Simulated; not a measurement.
# F2, r2SCAN: a self-consistent calculation at fixed positions

Program: an electronic-structure code (development build), plane waves with its own PAW datasets. The system is an isolated atom, molecule or cluster in a periodic box.

## Input

Lengths are in Å, energies in eV and positions fractional. Keys for the starting density, mixing and convergence are left out.

```yaml
crystal:
  lattice:
    - [11.664524, 0.0, 0.0]
    - [0.0, 11.220832, 0.0]
    - [0.0, 0.0, 12.301118]
  atoms:
    - { symbol: F, position: [0.226593, 0.796592, 0.975333] }
    - { symbol: F, position: [0.308211, 0.781178, 0.002788] }
kpoints:
  mp_grid: { grid: [1, 1, 1], shift: [0.0, 0.0, 0.0] }
magnetization:
  spin_polarized: false
scf:
  occupations: { method: fermi_dirac }
  lower_state_search: "off"
hamiltonian:
  pseudopotentials: { kind: paw }
  xc: r2scan
basis:
  ecutwfc: 500
```

## Result

- Free energy: -1607.5754 eV per cell, -803.7877 eV per atom (its zero depends on the PAW datasets)
- Energy extrapolated to zero smearing: -1607.5754 eV per cell
- Valence electrons: 14
- k-points at the start of the run: 1
- Spin: not polarised

Electrons near each atom are the smooth valence density's integral over a sphere (radii in Å: F 0.96). The spheres may overlap, only waves up to 11 Å⁻¹ are summed, and the values aren't ionic charges.

| Atom | Electrons |
|---|---|
| F 1 | 8.15 |
| F 2 | 8.15 |

Long-wave Fourier components of the smooth valence density, as its integral over the cell times exp(-iG·r), in electrons:

| h k l | d, Å | Re | Im |
|---|---|---|---|
| 0 0 1 | 12.301 | 13.7 | 0.94 |
| 1 0 0 | 11.665 | -1.45 | -13.2 |
| 0 1 0 | 11.221 | 3.31 | 13.3 |
| 1 0 1 | 8.464 | -0.51 | -12.7 |
| 1 0 -1 | 8.464 | -2.35 | -13.1 |
| 0 1 1 | 8.290 | 2.35 | 13.3 |
| 0 1 -1 | 8.290 | 4.11 | 12.7 |
| 1 1 0 | 8.087 | 12.3 | -4.55 |
| 1 -1 0 | 8.087 | -12.7 | -1.72 |
| 1 1 1 | 6.757 | 12.1 | -3.55 |
| 1 1 -1 | 6.757 | 12.0 | -5.37 |
| 1 -1 1 | 6.757 | -11.9 | -2.46 |
| 1 -1 -1 | 6.757 | -12.9 | -0.85 |
| 0 0 2 | 6.151 | 12.7 | 1.76 |

This state isn't known to be the ground state.
